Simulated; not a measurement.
# CmO2, r2SCAN +U with spin-orbit coupling: a self-consistent calculation at fixed positions

Program: an electronic-structure code (development build), plane waves with its own PAW datasets. The cell is a known structure type with other elements put in, at an estimated volume. It was generated, and needn't be a real material.

## Input

Lengths are in Å, energies in eV and positions fractional. Keys for the starting density, mixing and convergence are left out.

```yaml
crystal:
  lattice:
    - [0.0, 2.64261585, 2.64261585]
    - [2.64261585, 0.0, 2.64261585]
    - [2.64261585, 2.64261585, 0.0]
  atoms:
    - { symbol: Cm, position: [0.0, 0.0, 0.0] }
    - { symbol: O, position: [0.25, 0.25, 0.25] }
    - { symbol: O, position: [0.75, 0.75, 0.75] }
kpoints:
  mp_grid: { grid: [6, 6, 6], shift: [0.0, 0.0, 0.0] }
magnetization:
  noncollinear: true
  spin_orbit: true
scf:
  occupations: { method: fermi_dirac }
hamiltonian:
  pseudopotentials: { kind: paw_fr }
  xc: r2scan
  hubbard:
    projectors: all-electron-ortho-atomic
    sites: [{ species: Cm, l: f, u_eff: 5.15 }]
basis:
  ecutwfc: 500
```

## Result

- Free energy: -17310.7348 eV per cell, -5770.2449 eV per atom (its zero depends on the PAW datasets)
- Energy extrapolated to zero smearing: -17310.7348 eV per cell
- Valence electrons: 30
- k-points at the start of the run: 16
- Spin: spinor wavefunctions, with every site's spin moment under 0.01 μB

Electrons near each atom are the smooth valence density's integral over a sphere (radii in Å: Cm 1.40, O 0.95). The spheres may overlap, only waves up to 11 Å⁻¹ are summed, and the values aren't ionic charges.

| Atom | Electrons |
|---|---|
| Cm 1 | 15.40 |
| O 2 | 5.81 |
| O 3 | 5.81 |

Eigenvalues of the Hubbard occupation matrices (spin and orbital together):

- Cm 1 5f: 0.05 0.05 0.06 0.06 0.06 0.06 0.14 0.14 1.00 1.00 1.00 1.00 1.00 1.00

Long-wave Fourier components of the smooth valence density, as its integral over the cell times exp(-iG·r), in electrons:

| h k l | d, Å | Re | Im |
|---|---|---|---|
| 0 0 1 | 3.051 | 9.61 | 0.00 |
| 0 1 0 | 3.051 | 9.61 | 0.00 |
| 1 0 0 | 3.051 | 9.61 | 0.00 |
| 1 1 1 | 3.051 | 9.61 | 0.00 |
| 0 1 1 | 2.643 | -0.22 | 0.00 |
| 1 0 1 | 2.643 | -0.22 | 0.00 |
| 1 1 0 | 2.643 | -0.22 | 0.00 |
| 0 1 -1 | 1.869 | 10.2 | 0.00 |
| 1 0 -1 | 1.869 | 10.2 | 0.00 |
| 1 1 2 | 1.869 | 10.2 | 0.00 |
| 1 2 1 | 1.869 | 10.2 | 0.00 |
| 1 -1 0 | 1.869 | 10.2 | 0.00 |
| 2 1 1 | 1.869 | 10.2 | 0.00 |
| 1 1 -1 | 1.594 | 3.14 | 0.00 |

A later search on this cell and these settings reached a state 1137 meV per atom lower, so the state above isn't the ground state. An open f shell has many self-consistent states, and a run often ends in a higher one.
